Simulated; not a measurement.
# F11CaZr2Ag, a composed functional: a self-consistent calculation at fixed positions

Program: an electronic-structure code (development build), plane waves with its own PAW datasets. The cell is a known structure type with other elements put in, at an estimated volume. It was generated, and needn't be a real material.

## Input

Lengths are in Å, energies in eV and positions fractional. Keys for the starting density, mixing and convergence are left out.

```yaml
crystal:
  lattice:
    - [7.970861, 0.0, 0.0]
    - [-0.67074, 5.779359, 0.0]
    - [-2.189471, -1.92304, 5.190849]
  atoms:
    - { symbol: F, position: [0.3462, 0.7313, 0.6012] }
    - { symbol: F, position: [0.6538, 0.2687, 0.3988] }
    - { symbol: F, position: [0.0108, 0.3366, 0.3448] }
    - { symbol: F, position: [0.9892, 0.6634, 0.6552] }
    - { symbol: Ca, position: [0.0, 0.0, 0.0] }
    - { symbol: F, position: [0.5, 0.5, 0.0] }
    - { symbol: F, position: [0.3136, 0.222, 0.519] }
    - { symbol: F, position: [0.6864, 0.778, 0.481] }
    - { symbol: Zr, position: [0.2311, 0.5042, 0.7359] }
    - { symbol: Zr, position: [0.7689, 0.4958, 0.2641] }
    - { symbol: F, position: [0.1106, 0.2627, 0.8416] }
    - { symbol: F, position: [0.8894, 0.7373, 0.1584] }
    - { symbol: F, position: [0.7144, 0.204, 0.9431] }
    - { symbol: F, position: [0.2856, 0.796, 0.0569] }
    - { symbol: Ag, position: [0.5, 0.0, 0.5] }
kpoints:
  mp_grid: { grid: [3, 4, 4], shift: [0.0, 0.0, 0.5] }
magnetization:
  spin_polarized: false
scf:
  occupations: { method: fermi_dirac }
  lower_state_search: "off"
hamiltonian:
  pseudopotentials: { kind: paw }
  xc: { exchange: { rpbe: 0.33, pbe: 0.67 }, correlation: lyp }
basis:
  ecutwfc: 420
```

## Result

- Free energy: -26710.1098 eV per cell, -1780.6740 eV per atom (its zero depends on the PAW datasets)
- Energy extrapolated to zero smearing: -26710.1093 eV per cell
- Valence electrons: 130
- k-points at the start of the run: 24
- Spin: not polarised

Electrons near each atom are the smooth valence density's integral over a sphere (radii in Å: F 0.96, Ca 1.40, Zr 1.40, Ag 1.40). The spheres may overlap, only waves up to 11 Å⁻¹ are summed, and the values aren't ionic charges.

| Atom | Electrons |
|---|---|
| F 1 | 6.72 |
| F 2 | 6.72 |
| F 3 | 6.77 |
| F 4 | 6.77 |
| Ca 5 | 8.35 |
| F 6 | 6.74 |
| F 7 | 6.73 |
| F 8 | 6.73 |
| Zr 9 | 10.24 |
| Zr 10 | 10.24 |
| F 11 | 6.75 |
| F 12 | 6.75 |
| F 13 | 6.72 |
| F 14 | 6.72 |
| Ag 15 | 18.14 |

Long-wave Fourier components of the smooth valence density, as its integral over the cell times exp(-iG·r), in electrons:

| h k l | d, Å | Re | Im |
|---|---|---|---|
| 1 0 0 | 7.189 | -5.62 | 0.00 |
| 1 0 -1 | 5.423 | -3.32 | 0.00 |
| 0 1 0 | 5.419 | -3.46 | 0.00 |
| 0 0 1 | 5.191 | -15.2 | 0.00 |
| 1 -1 0 | 4.946 | -14.9 | 0.00 |
| 0 1 -1 | 4.639 | -7.31 | 0.00 |
| 1 1 -1 | 4.231 | 56.5 | 0.00 |
| 1 1 0 | 3.895 | -9.25 | 0.00 |
| 2 0 -1 | 3.791 | -10.6 | 0.00 |
| 1 -1 1 | 3.633 | 2.39 | 0.00 |
| 2 0 0 | 3.594 | 3.73 | 0.00 |
| 1 0 1 | 3.559 | 42.4 | 0.00 |
| 1 -1 -1 | 3.530 | 36.0 | 0.00 |
| 2 -1 0 | 3.402 | 36.8 | 0.00 |

This state isn't known to be the ground state.
